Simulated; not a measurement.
# Ti2As2Te2, HSE06: a self-consistent calculation at fixed positions

Program: an electronic-structure code (development build), plane waves with its own PAW datasets. The cell is strained, with displaced atoms. It was generated, and needn't be a real material.

## Input

Lengths are in Å, energies in eV and positions fractional. Keys for the starting density, mixing and convergence are left out.

```yaml
crystal:
  lattice:
    - [-0.027298, 5.429263, 0.126758]
    - [3.642295, -0.018581, -0.068268]
    - [1.929724, 2.550863, -6.497726]
  atoms:
    - { symbol: Ti, position: [0.093792, 0.61026, 0.763082] }
    - { symbol: Ti, position: [0.898815, 0.410185, 0.234557] }
    - { symbol: As, position: [0.264523, 0.017944, 0.99971] }
    - { symbol: As, position: [0.74112, 0.022282, 0.997029] }
    - { symbol: Te, position: [0.299274, 0.282884, 0.417832] }
    - { symbol: Te, position: [0.717174, 0.72332, 0.578773] }
kpoints:
  mp_grid: { grid: [2, 3, 2], shift: [0, 0, 0] }
magnetization:
  spin_polarized: false
scf:
  occupations: { method: fermi_dirac, width: 0.1482 }
hamiltonian:
  pseudopotentials: { kind: paw }
  xc: hse06
basis:
  ecutwfc: 420
```

## Result

The hybrid ran on the mesh above. Its free energy and density were then corrected to a 4×5×3 mesh, by adding the change that a PBE run showed between the two meshes.

- Free energy: -28685.2779 eV per cell, -4780.8796 eV per atom (its zero depends on the PAW datasets)
- Valence electrons: 86
- k-points at the start of the run: 8
- Spin: not polarised

Electrons near each atom are the smooth valence density's integral over a sphere (radii in Å: Ti 1.40, As 1.40, Te 1.40). The spheres may overlap, only waves up to 11 Å⁻¹ are summed, and the values aren't ionic charges.

| Atom | Electrons |
|---|---|
| Ti 1 | 10.72 |
| Ti 2 | 10.69 |
| As 3 | 14.04 |
| As 4 | 14.07 |
| Te 5 | 14.12 |
| Te 6 | 14.14 |

Long-wave Fourier components of the smooth valence density, as its integral over the cell times exp(-iG·r), in electrons:

| h k l | d, Å | Re | Im |
|---|---|---|---|
| 0 0 1 | 6.518 | 4.51 | 0.03 |
| 1 0 0 | 5.093 | 7.55 | 0.74 |
| 1 0 1 | 4.927 | 4.12 | 0.65 |
| 0 1 1 | 3.540 | 4.62 | -1.91 |
| 0 1 0 | 3.473 | 4.84 | -1.85 |
| 1 0 -1 | 3.471 | 5.18 | -1.00 |
| 1 0 2 | 3.317 | 1.15 | -0.84 |
| 0 0 2 | 3.259 | 16.7 | 0.43 |
| 1 -1 0 | 3.035 | 2.72 | -2.06 |
| 1 1 1 | 3.010 | 3.45 | -0.51 |
| 0 1 2 | 2.843 | 41.8 | -2.49 |
| 1 -1 -1 | 2.814 | -17.8 | 0.39 |
| 0 1 -1 | 2.741 | 36.3 | -3.37 |
| 1 1 2 | 2.738 | -13.9 | 0.84 |

This state isn't known to be the ground state.
